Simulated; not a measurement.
# Pt8Al16, PBE: a self-consistent calculation at fixed positions

Program: an electronic-structure code (development build), plane waves with its own PAW datasets. The cell is strained, with displaced atoms. It was generated, and needn't be a real material.

## Input

Lengths are in Å, energies in eV and positions fractional. Keys for the starting density, mixing and convergence are left out.

```yaml
crystal:
  lattice:
    - [-0.011382, 5.861987, 5.587605]
    - [6.08493, -0.220885, 5.797109]
    - [6.082017, 6.068578, -0.217973]
  atoms:
    - { symbol: Pt, position: [0.999344, 0.004255, 0.99371] }
    - { symbol: Pt, position: [0.992166, 0.006142, 0.501226] }
    - { symbol: Pt, position: [0.990218, 0.495729, 0.011461] }
    - { symbol: Pt, position: [0.000924, 0.508924, 0.504107] }
    - { symbol: Pt, position: [0.507365, 0.006804, 0.000214] }
    - { symbol: Pt, position: [0.493283, 0.015599, 0.501553] }
    - { symbol: Pt, position: [0.484287, 0.492784, 0.012677] }
    - { symbol: Pt, position: [0.499622, 0.504183, 0.494581] }
    - { symbol: Al, position: [0.124837, 0.114932, 0.129536] }
    - { symbol: Al, position: [0.134753, 0.127523, 0.623977] }
    - { symbol: Al, position: [0.097964, 0.637116, 0.124186] }
    - { symbol: Al, position: [0.113784, 0.620723, 0.621841] }
    - { symbol: Al, position: [0.637389, 0.116025, 0.126581] }
    - { symbol: Al, position: [0.610652, 0.132023, 0.629664] }
    - { symbol: Al, position: [0.619865, 0.618036, 0.134068] }
    - { symbol: Al, position: [0.606241, 0.637243, 0.633112] }
    - { symbol: Al, position: [0.366488, 0.376891, 0.375155] }
    - { symbol: Al, position: [0.364848, 0.375628, 0.879308] }
    - { symbol: Al, position: [0.385946, 0.867253, 0.365233] }
    - { symbol: Al, position: [0.370759, 0.872761, 0.880368] }
    - { symbol: Al, position: [0.873002, 0.37715, 0.376057] }
    - { symbol: Al, position: [0.864571, 0.391351, 0.867272] }
    - { symbol: Al, position: [0.864395, 0.875665, 0.374339] }
    - { symbol: Al, position: [0.864647, 0.872697, 0.876234] }
kpoints:
  mp_grid: { grid: [3, 3, 3], shift: [0.5, 0.0, 0.5] }
magnetization:
  spin_polarized: false
scf:
  occupations: { method: methfessel_paxton, width: 0.1154 }
  lower_state_search: "off"
hamiltonian:
  pseudopotentials: { kind: paw }
  xc: pbe
basis:
  ecutwfc: 420
```

## Result

- Free energy: -108803.7846 eV per cell, -4533.4910 eV per atom (its zero depends on the PAW datasets)
- Energy extrapolated to zero smearing: -108803.7837 eV per cell
- Valence electrons: 192
- k-points at the start of the run: 14
- Spin: not polarised

Electrons near each atom are the smooth valence density's integral over a sphere (radii in Å: Pt 1.40, Al 1.40). The spheres may overlap, only waves up to 11 Å⁻¹ are summed, and the values aren't ionic charges.

| Atom | Electrons |
|---|---|
| Pt 1 | 17.29 |
| Pt 2 | 17.18 |
| Pt 3 | 17.29 |
| Pt 4 | 17.32 |
| Pt 5 | 17.29 |
| Pt 6 | 17.32 |
| Pt 7 | 17.23 |
| Pt 8 | 17.27 |
| Al 9 | 2.19 |
| Al 10 | 2.25 |
| Al 11 | 2.25 |
| Al 12 | 2.32 |
| Al 13 | 2.32 |
| Al 14 | 2.27 |
| Al 15 | 2.25 |
| Al 16 | 2.14 |
| Al 17 | 2.34 |
| Al 18 | 2.22 |
| Al 19 | 2.17 |
| Al 20 | 2.17 |
| Al 21 | 2.22 |
| Al 22 | 2.22 |
| Al 23 | 2.22 |
| Al 24 | 2.25 |

Long-wave Fourier components of the smooth valence density, as its integral over the cell times exp(-iG·r), in electrons:

| h k l | d, Å | Re | Im |
|---|---|---|---|
| 0 1 0 | 7.078 | -0.14 | -2.69 |
| 0 0 1 | 7.074 | -0.03 | -1.90 |
| 1 0 0 | 6.747 | -0.13 | 0.43 |
| 1 1 1 | 6.730 | 0.23 | -0.51 |
| 0 1 1 | 6.089 | 0.55 | 2.07 |
| 1 0 1 | 6.064 | 0.48 | 1.94 |
| 1 1 0 | 5.790 | -0.71 | 3.55 |
| 0 1 -1 | 4.347 | 0.19 | -3.79 |
| 1 -1 0 | 4.302 | 0.12 | -0.35 |
| 1 1 2 | 4.291 | 0.14 | 6.27 |
| 1 0 -1 | 4.199 | 0.07 | -0.93 |
| 1 2 1 | 4.193 | 0.17 | 0.94 |
| 2 1 1 | 4.045 | 0.03 | -6.28 |
| 1 -1 1 | 3.720 | 0.02 | 0.87 |

This state isn't known to be the ground state.
